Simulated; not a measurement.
# CIRb3, PBE: a self-consistent calculation at fixed positions

Program: an electronic-structure code (development build), plane waves with its own PAW datasets. The cell is a known structure type with other elements put in, then strained and with its atoms displaced. It was generated, and needn't be a real material.

## Input

Lengths are in Å, energies in eV and positions fractional. Keys for the starting density, mixing and convergence are left out.

```yaml
crystal:
  lattice:
    - [5.563445, -0.026483, 0.187731]
    - [-0.026483, 5.548468, 0.092895]
    - [0.187731, 0.092895, 5.42281]
  atoms:
    - { symbol: C, position: [0.027074, 0.012526, 0.011452] }
    - { symbol: I, position: [0.487303, 0.489526, 0.511817] }
    - { symbol: Rb, position: [0.500834, 0.007125, 0.987892] }
    - { symbol: Rb, position: [0.997635, 0.508863, 0.004061] }
    - { symbol: Rb, position: [0.008179, 0.004938, 0.491056] }
kpoints:
  mp_grid: { grid: [3, 3, 4], shift: [0.5, 0.5, 0.5] }
magnetization:
  spin_polarized: false
scf:
  occupations: { method: fermi_dirac }
  lower_state_search: "off"
hamiltonian:
  pseudopotentials: { kind: paw }
  xc: pbe
basis:
  ecutwfc: 420
```

## Result

- Free energy: -17563.4966 eV per cell, -3512.6993 eV per atom (its zero depends on the PAW datasets)
- Energy extrapolated to zero smearing: -17563.4081 eV per cell
- Valence electrons: 48
- k-points at the start of the run: 18
- Spin: not polarised

Electrons near each atom are the smooth valence density's integral over a sphere (radii in Å: C 1.06, I 1.40, Rb 1.40). The spheres may overlap, only waves up to 11 Å⁻¹ are summed, and the values aren't ionic charges.

| Atom | Electrons |
|---|---|
| C 1 | 3.35 |
| I 2 | 15.13 |
| Rb 3 | 7.53 |
| Rb 4 | 7.52 |
| Rb 5 | 7.53 |

Long-wave Fourier components of the smooth valence density, as its integral over the cell times exp(-iG·r), in electrons:

| h k l | d, Å | Re | Im |
|---|---|---|---|
| 1 0 0 | 5.553 | -3.78 | -1.99 |
| 0 1 0 | 5.546 | -3.75 | -1.39 |
| 0 0 1 | 5.411 | -3.69 | 0.77 |
| 1 0 1 | 4.016 | 10.1 | -1.16 |
| 1 -1 0 | 3.946 | 10.1 | -0.82 |
| 0 1 1 | 3.941 | 10.1 | -0.08 |
| 1 1 0 | 3.902 | 9.78 | 1.08 |
| 0 1 -1 | 3.808 | 9.75 | 1.64 |
| 1 0 -1 | 3.749 | 9.68 | 2.77 |
| 1 1 1 | 3.280 | -22.3 | -1.28 |
| 1 -1 1 | 3.226 | -21.9 | -0.65 |
| 1 -1 -1 | 3.152 | -21.3 | -0.90 |
| 1 1 -1 | 3.062 | -20.5 | -1.48 |
| 2 0 0 | 2.777 | 22.4 | 0.45 |

This state isn't known to be the ground state.
